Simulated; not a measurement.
# Ca2H2Br2, r2SCAN: a self-consistent calculation at fixed positions

Program: an electronic-structure code (development build), plane waves with its own PAW datasets. The cell is strained, with displaced atoms. It was generated, and needn't be a real material.

## Input

Lengths are in Å, energies in eV and positions fractional. Keys for the starting density, mixing and convergence are left out.

```yaml
crystal:
  lattice:
    - [3.926146, 0.01631, -0.064472]
    - [0.01631, 3.869859, -0.025907]
    - [-0.132203, -0.053123, 8.055108]
  atoms:
    - { symbol: Ca, position: [0.053692, 0.450348, 0.135974] }
    - { symbol: Ca, position: [0.523731, 0.977356, 0.871957] }
    - { symbol: H, position: [0.980023, 0.970102, 0.993719] }
    - { symbol: H, position: [0.527504, 0.494168, 0.993477] }
    - { symbol: Br, position: [0.908015, 0.582586, 0.690992] }
    - { symbol: Br, position: [0.480717, 0.049017, 0.335009] }
kpoints:
  mp_grid: { grid: [5, 5, 3], shift: [0.0, 0.0, 0.0] }
magnetization:
  spin_polarized: false
scf:
  occupations: { method: fermi_dirac }
  lower_state_search: "off"
hamiltonian:
  pseudopotentials: { kind: paw }
  xc: r2scan
total_charge: -2
basis:
  ecutwfc: 500
```

## Result

- Free energy: -9252.4697 eV per cell, -1542.0783 eV per atom (its zero depends on the PAW datasets)
- Energy extrapolated to zero smearing: -9252.3908 eV per cell
- Valence electrons: 38
- k-points at the start of the run: 38
- Spin: not polarised

Electrons near each atom are the smooth valence density's integral over a sphere (radii in Å: Ca 1.40, H 0.66, Br 1.40). The spheres may overlap, only waves up to 11 Å⁻¹ are summed, and the values aren't ionic charges.

| Atom | Electrons |
|---|---|
| Ca 1 | 8.75 |
| Ca 2 | 8.84 |
| H 3 | 0.72 |
| H 4 | 0.72 |
| Br 5 | 6.31 |
| Br 6 | 6.26 |

Long-wave Fourier components of the smooth valence density, as its integral over the cell times exp(-iG·r), in electrons:

| h k l | d, Å | Re | Im |
|---|---|---|---|
| 0 0 1 | 8.051 | 8.77 | 0.23 |
| 0 0 2 | 4.026 | -4.46 | 1.07 |
| 1 0 0 | 3.925 | -0.97 | 0.83 |
| 0 1 0 | 3.869 | 0.62 | -0.20 |
| 1 0 -1 | 3.574 | 5.00 | 1.95 |
| 0 1 -1 | 3.506 | 4.59 | -3.68 |
| 1 0 1 | 3.483 | -4.21 | -3.96 |
| 0 1 1 | 3.470 | -5.01 | 2.41 |
| 1 0 -2 | 2.857 | 0.42 | 13.7 |
| 0 1 -2 | 2.808 | 1.74 | -14.2 |
| 0 1 2 | 2.772 | 0.12 | 13.4 |
| 1 1 0 | 2.767 | -14.1 | 0.61 |
| 1 0 2 | 2.765 | -2.10 | -14.1 |
| 1 -1 0 | 2.744 | -11.0 | 1.40 |

This state isn't known to be the ground state.
